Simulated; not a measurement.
# LaCsTa2O7, a composed functional: a self-consistent calculation at fixed positions

Program: an electronic-structure code (development build), plane waves with its own PAW datasets. The cell is a known structure type with other elements put in, then strained and with its atoms displaced. It was generated, and needn't be a real material.

## Input

Lengths are in Å, energies in eV and positions fractional. Keys for the starting density, mixing and convergence are left out.

```yaml
crystal:
  lattice:
    - [4.039767, 0.058636, -0.003711]
    - [0.058636, 4.076055, 0.008432]
    - [-0.010598, 0.02408, 11.39647]
  atoms:
    - { symbol: La, position: [0.006748, 0.986706, 0.99754] }
    - { symbol: Cs, position: [0.005517, 0.001222, 0.503516] }
    - { symbol: Ta, position: [0.511557, 0.489872, 0.201266] }
    - { symbol: Ta, position: [0.527732, 0.490864, 0.7979] }
    - { symbol: O, position: [0.000717, 0.500021, 0.167887] }
    - { symbol: O, position: [0.504566, 0.007751, 0.159906] }
    - { symbol: O, position: [0.00369, 0.491388, 0.830313] }
    - { symbol: O, position: [0.519207, 0.015876, 0.839728] }
    - { symbol: O, position: [0.480656, 0.499726, 0.359317] }
    - { symbol: O, position: [0.480643, 0.504295, 0.642512] }
    - { symbol: O, position: [0.522794, 0.509279, 0.004264] }
kpoints:
  mp_grid: { grid: [5, 5, 2], shift: [0.5, 0.0, 0.5] }
magnetization:
  spin_polarized: false
scf:
  occupations: { method: fermi_dirac, width: 0.0228 }
  lower_state_search: "off"
hamiltonian:
  pseudopotentials: { kind: paw }
  xc: { exchange: { pbe: 0.31, b88: 0.69 }, correlation: pbe }
basis:
  ecutwfc: 420
```

## Result

- Free energy: -35860.4394 eV per cell, -3260.0399 eV per atom (its zero depends on the PAW datasets)
- Energy extrapolated to zero smearing: -35860.4394 eV per cell
- Valence electrons: 88
- k-points at the start of the run: 25
- Spin: not polarised

Electrons near each atom are the smooth valence density's integral over a sphere (radii in Å: La 1.40, Cs 1.40, Ta 1.40, O 0.95). The spheres may overlap, only waves up to 11 Å⁻¹ are summed, and the values aren't ionic charges.

| Atom | Electrons |
|---|---|
| La 1 | 8.03 |
| Cs 2 | 6.69 |
| Ta 3 | 11.72 |
| Ta 4 | 11.83 |
| O 5 | 5.73 |
| O 6 | 5.71 |
| O 7 | 5.74 |
| O 8 | 5.73 |
| O 9 | 5.70 |
| O 10 | 5.73 |
| O 11 | 5.65 |

Long-wave Fourier components of the smooth valence density, as the integral over the cell of the density times exp(-iG·r), in electrons:

| h k l | d, Å | Re | Im |
|---|---|---|---|
| 0 0 1 | 11.396 | 19.7 | 0.25 |
| 0 0 2 | 5.698 | -9.87 | -0.48 |
| 0 1 0 | 4.075 | -22.0 | -1.19 |
| 1 0 0 | 4.038 | -21.6 | 1.77 |
| 0 1 1 | 3.842 | -1.55 | 0.12 |
| 0 1 -1 | 3.832 | -2.17 | -0.36 |
| 1 0 -1 | 3.809 | -1.67 | 1.98 |
| 1 0 1 | 3.804 | -3.80 | 2.81 |
| 0 0 3 | 3.799 | -17.4 | -0.33 |
| 0 1 2 | 3.321 | 18.6 | 2.08 |
| 0 1 -2 | 3.308 | 17.4 | 1.49 |
| 1 0 -2 | 3.298 | 16.6 | -1.33 |
| 1 0 2 | 3.292 | 15.2 | -0.74 |
| 1 1 0 | 2.911 | 14.5 | 0.54 |

This state isn't known to be the ground state.
